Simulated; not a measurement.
# LiAl2O6Br, a composed functional: a self-consistent calculation at fixed positions

Program: an electronic-structure code (development build), plane waves with its own PAW datasets. The cell is a known structure type with other elements put in, then strained and with its atoms displaced. It was generated, and needn't be a real material.

## Input

Lengths are in Å, energies in eV and positions fractional. Keys for the starting density, mixing and convergence are left out.

```yaml
crystal:
  lattice:
    - [5.179914, 0.022957, -0.019761]
    - [-2.570075, 4.449205, 0.033487]
    - [-0.027729, 0.03825, 7.185208]
  atoms:
    - { symbol: Li, position: [0.02039, 0.005476, 0.97945] }
    - { symbol: Al, position: [0.376354, 0.685765, 0.99695] }
    - { symbol: Al, position: [0.616272, 0.284514, 0.027597] }
    - { symbol: O, position: [0.061177, 0.649293, 0.137863] }
    - { symbol: O, position: [0.373112, 0.333909, 0.149098] }
    - { symbol: O, position: [0.654061, 0.988693, 0.12612] }
    - { symbol: O, position: [0.349586, 0.991085, 0.846531] }
    - { symbol: O, position: [0.619132, 0.640731, 0.882683] }
    - { symbol: O, position: [0.037591, 0.362579, 0.911593] }
    - { symbol: Br, position: [0.958567, 0.011674, 0.493263] }
kpoints:
  mp_grid: { grid: [2, 2, 2], shift: [0, 0, 0] }
magnetization:
  spin_polarized: false
scf:
  occupations: { method: gaussian, width: 0.1901 }
hamiltonian:
  pseudopotentials: { kind: paw }
  xc:
    exchange: pbe
    correlation: pbe
    exx: { coeff: 0.427, omega: 0.241 }
basis:
  ecutwfc: 420
```

## Result

The hybrid ran on the mesh above. Its free energy and density were then corrected to a 4×4×3 mesh, by adding the change that a PBE run showed between the two meshes.

- Free energy: -7458.1905 eV per cell, -745.8190 eV per atom (its zero depends on the PAW datasets)
- Valence electrons: 52
- k-points at the start of the run: 8
- Spin: not polarised

Electrons near each atom are the smooth valence density's integral over a sphere (radii in Å: Li 1.40, Al 1.40, O 0.95, Br 1.40). The spheres may overlap, only waves up to 11 Å⁻¹ are summed, and the values aren't ionic charges.

| Atom | Electrons |
|---|---|
| Li 1 | 3.69 |
| Al 2 | 4.98 |
| Al 3 | 3.88 |
| O 4 | 5.44 |
| O 5 | 5.58 |
| O 6 | 5.70 |
| O 7 | 5.59 |
| O 8 | 5.63 |
| O 9 | 5.53 |
| Br 10 | 5.61 |

Long-wave Fourier components of the smooth valence density, as its integral over the cell times exp(-iG·r), in electrons:

| h k l | d, Å | Re | Im |
|---|---|---|---|
| 0 0 1 | 7.185 | 24.4 | -1.66 |
| 1 0 0 | 4.497 | 0.98 | -2.55 |
| 1 -1 0 | 4.462 | 2.76 | 3.21 |
| 0 1 0 | 4.460 | 4.00 | 0.02 |
| 1 0 -1 | 3.814 | -4.92 | -1.75 |
| 1 -1 -1 | 3.811 | -4.54 | 0.59 |
| 1 0 1 | 3.809 | -3.83 | -3.47 |
| 0 1 1 | 3.808 | -5.40 | 1.43 |
| 0 1 -1 | 3.772 | -3.02 | -0.78 |
| 1 -1 1 | 3.770 | -3.42 | 2.07 |
| 0 0 2 | 3.592 | 5.93 | 0.13 |
| 1 -1 -2 | 2.815 | 4.17 | 1.72 |
| 0 1 2 | 2.812 | 1.61 | -1.14 |
| 1 0 -2 | 2.809 | 5.80 | 1.97 |

This state isn't known to be the ground state.
